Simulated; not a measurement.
# Bi2Mg2Ba, PBE: a self-consistent calculation at fixed positions

Program: an electronic-structure code (development build), plane waves with its own PAW datasets. The cell is strained, with displaced atoms. It was generated, and needn't be a real material.

## Input

Lengths are in Å, energies in eV and positions fractional. Keys for the starting density, mixing and convergence are left out.

```yaml
crystal:
  lattice:
    - [2.412882, 4.132811, -0.071768]
    - [-2.455162, 4.157222, -0.013991]
    - [-0.097721, -0.083744, 8.165319]
  atoms:
    - { symbol: Bi, position: [0.272908, 0.383451, 0.266382] }
    - { symbol: Bi, position: [0.705175, 0.632207, 0.783563] }
    - { symbol: Mg, position: [0.354417, 0.288104, 0.632669] }
    - { symbol: Mg, position: [0.675332, 0.672362, 0.399818] }
    - { symbol: Ba, position: [0.990877, 0.994094, 0.963012] }
kpoints:
  mp_grid: { grid: [4, 4, 3], shift: [0.0, 0.5, 0.5] }
magnetization:
  spin_polarized: false
scf:
  occupations: { method: fermi_dirac }
  lower_state_search: "off"
hamiltonian:
  pseudopotentials: { kind: paw }
  xc: pbe
basis:
  ecutwfc: 420
```

## Result

- Free energy: -34592.3956 eV per cell, -6918.4791 eV per atom (its zero depends on the PAW datasets)
- Energy extrapolated to zero smearing: -34592.3947 eV per cell
- Valence electrons: 60
- k-points at the start of the run: 24
- Spin: not polarised

Electrons near each atom are the smooth valence density's integral over a sphere (radii in Å: Bi 1.40, Mg 1.40, Ba 1.40). The spheres may overlap, only waves up to 11 Å⁻¹ are summed, and the values aren't ionic charges.

| Atom | Electrons |
|---|---|
| Bi 1 | 12.98 |
| Bi 2 | 13.10 |
| Mg 3 | 8.83 |
| Mg 4 | 8.83 |
| Ba 5 | 7.46 |

Long-wave Fourier components of the smooth valence density, as the integral over the cell of the density times exp(-iG·r), in electrons:

| h k l | d, Å | Re | Im |
|---|---|---|---|
| 0 0 1 | 8.162 | -4.22 | 3.05 |
| 0 1 0 | 4.216 | -15.3 | 0.24 |
| 1 0 0 | 4.178 | -7.53 | 0.80 |
| 1 1 0 | 4.144 | -15.6 | -0.01 |
| 0 0 2 | 4.081 | -13.4 | 8.52 |
| 1 0 -1 | 3.767 | 20.7 | 3.43 |
| 0 1 1 | 3.762 | 4.13 | 4.57 |
| 0 1 -1 | 3.730 | 12.1 | -0.73 |
| 1 1 -1 | 3.727 | 3.00 | -1.65 |
| 1 0 1 | 3.673 | -0.05 | 0.15 |
| 1 1 1 | 3.665 | 18.5 | -0.60 |
| 1 0 -2 | 2.966 | 18.6 | 1.60 |
| 0 1 2 | 2.947 | -1.48 | -0.81 |
| 1 1 -2 | 2.938 | -2.13 | -1.73 |

This state isn't known to be the ground state.
